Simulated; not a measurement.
# Sr4N2Br2, r2SCAN: a self-consistent calculation at fixed positions

Program: an electronic-structure code (development build), plane waves with its own PAW datasets. The cell is a known structure type with other elements put in, at an estimated volume, with no exact symmetry. It was generated, and needn't be a real material.

## Input

Lengths are in Å, energies in eV and positions fractional. Keys for the starting density, mixing and convergence are left out.

```yaml
crystal:
  lattice:
    - [6.05174979, 3.44508145, -0.05514564]
    - [-2.02308631, 3.45519071, 0.02880951]
    - [-0.07478785, -2.28505496, 7.32747821]
  atoms:
    - { symbol: Sr, position: [0.127275, 0.345875, 0.68289] }
    - { symbol: Sr, position: [0.609953, 0.861135, 0.697496] }
    - { symbol: Sr, position: [0.401078, 0.171278, 0.30145] }
    - { symbol: Sr, position: [0.906125, 0.657622, 0.286374] }
    - { symbol: "N", position: [0.240261, 0.759255, 0.510006] }
    - { symbol: "N", position: [0.750151, 0.276042, 0.518667] }
    - { symbol: Br, position: [0.996751, 0.034128, 0.997337] }
    - { symbol: Br, position: [0.498527, 0.527977, 0.0178] }
kpoints:
  mp_grid: { grid: [3, 5, 3], shift: [0.5, 0.5, 0.5] }
magnetization:
  spin_polarized: false
scf:
  occupations: { method: gaussian, width: 0.0522 }
  lower_state_search: "off"
hamiltonian:
  pseudopotentials: { kind: paw }
  xc: r2scan
basis:
  ecutwfc: 500
```

## Result

- Free energy: -20587.2330 eV per cell, -2573.4041 eV per atom (its zero depends on the PAW datasets)
- Energy extrapolated to zero smearing: -20587.2330 eV per cell
- Valence electrons: 64
- k-points at the start of the run: 23
- Spin: not polarised

Electrons near each atom are the smooth valence density's integral over a sphere (radii in Å: Sr 1.40, N 1.02, Br 1.40). The spheres may overlap, only waves up to 11 Å⁻¹ are summed, and the values aren't ionic charges.

| Atom | Electrons |
|---|---|
| Sr 1 | 8.10 |
| Sr 2 | 8.07 |
| Sr 3 | 8.06 |
| Sr 4 | 8.05 |
| N 5 | 4.65 |
| N 6 | 4.60 |
| Br 7 | 6.18 |
| Br 8 | 6.19 |

Long-wave Fourier components of the smooth valence density, as the integral over the cell of the density times exp(-iG·r), in electrons:

| h k l | d, Å | Re | Im |
|---|---|---|---|
| 0 0 1 | 7.331 | -8.79 | -0.18 |
| 1 0 0 | 6.860 | -0.13 | -0.78 |
| 1 0 -1 | 5.502 | -0.03 | 1.41 |
| 1 0 1 | 4.629 | 0.01 | 0.84 |
| 0 1 0 | 3.876 | -0.47 | -0.71 |
| 0 1 -1 | 3.848 | 0.05 | -0.69 |
| 0 0 2 | 3.666 | -1.97 | -4.09 |
| 1 0 -2 | 3.492 | 0.41 | -0.32 |
| 1 -1 0 | 3.457 | 0.88 | 0.34 |
| 2 0 0 | 3.430 | 3.80 | -0.88 |
| 1 1 -1 | 3.409 | -0.43 | -1.12 |
| 2 0 -1 | 3.334 | -5.64 | 5.59 |
| 1 -1 1 | 3.306 | -5.64 | 0.76 |
| 1 1 0 | 3.298 | -5.23 | 0.63 |

This state isn't known to be the ground state.
